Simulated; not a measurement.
# Cl6B2, CAM-B3LYP: a self-consistent calculation at fixed positions

Program: an electronic-structure code (development build), plane waves with its own PAW datasets. The cell is a known structure type with other elements put in, at an estimated volume. It was generated, and needn't be a real material.

## Input

Lengths are in Å, energies in eV and positions fractional. Keys for the starting density, mixing and convergence are left out.

```yaml
crystal:
  lattice:
    - [0.0, 6.539882, 0.0]
    - [5.69938, -3.269941, 0.0]
    - [-1.77548, 3.269941, -5.462695]
  atoms:
    - { symbol: Cl, position: [0.7369, 0.0, 0.0] }
    - { symbol: Cl, position: [0.2631, 0.0, 0.0] }
    - { symbol: Cl, position: [0.30765, 0.1744, 0.5591] }
    - { symbol: Cl, position: [0.69235, 0.8256, 0.4409] }
    - { symbol: Cl, position: [0.17873, 0.55276, 0.1953] }
    - { symbol: Cl, position: [0.82127, 0.44724, 0.8047] }
    - { symbol: B, position: [0.34131, 0.91264, 0.23002] }
    - { symbol: B, position: [0.65869, 0.08736, 0.76998] }
kpoints:
  mp_grid: { grid: [2, 2, 2], shift: [0, 0, 0] }
magnetization:
  spin_polarized: false
scf:
  occupations: { method: fermi_dirac, width: 0.025 }
hamiltonian:
  pseudopotentials: { kind: paw }
  xc: cam_b3lyp
basis:
  ecutwfc: 420
```

## Result

The hybrid ran on the mesh above. Its free energy and density were then corrected to a 4×4×4 mesh, by adding the change that a BLYP run showed between the two meshes.

- Free energy: -6825.9247 eV per cell, -853.2406 eV per atom (its zero depends on the PAW datasets)
- Valence electrons: 48
- k-points at the start of the run: 6
- Spin: not polarised

Electrons near each atom are the smooth valence density's integral over a sphere (radii in Å: Cl 1.28, B 1.15). The spheres may overlap, only waves up to 11 Å⁻¹ are summed, and the values aren't ionic charges.

| Atom | Electrons |
|---|---|
| Cl 1 | 6.15 |
| Cl 2 | 6.15 |
| Cl 3 | 6.16 |
| Cl 4 | 6.16 |
| Cl 5 | 6.16 |
| Cl 6 | 6.16 |
| B 7 | 2.35 |
| B 8 | 2.35 |

Long-wave Fourier components of the smooth valence density, as its integral over the cell times exp(-iG·r), in electrons:

| h k l | d, Å | Re | Im |
|---|---|---|---|
| 0 0 1 | 5.463 | 4.85 | 0.00 |
| 0 1 0 | 5.420 | 9.04 | 0.00 |
| 1 0 0 | 5.341 | -2.32 | 0.00 |
| 1 -1 1 | 5.341 | -2.32 | 0.00 |
| 1 -1 0 | 4.689 | -4.66 | 0.00 |
| 1 0 1 | 4.689 | -4.66 | 0.00 |
| 0 1 -1 | 4.629 | -5.55 | 0.00 |
| 0 1 1 | 3.363 | 8.44 | 0.00 |
| 1 0 -1 | 3.304 | 9.00 | 0.00 |
| 1 -1 2 | 3.304 | 9.00 | 0.00 |
| 1 1 0 | 3.285 | -9.21 | 0.00 |
| 1 -2 1 | 3.285 | -9.21 | 0.00 |
| 2 -1 1 | 3.270 | 10.2 | 0.00 |
| 1 0 2 | 2.852 | -11.5 | 0.00 |

This state isn't known to be the ground state.
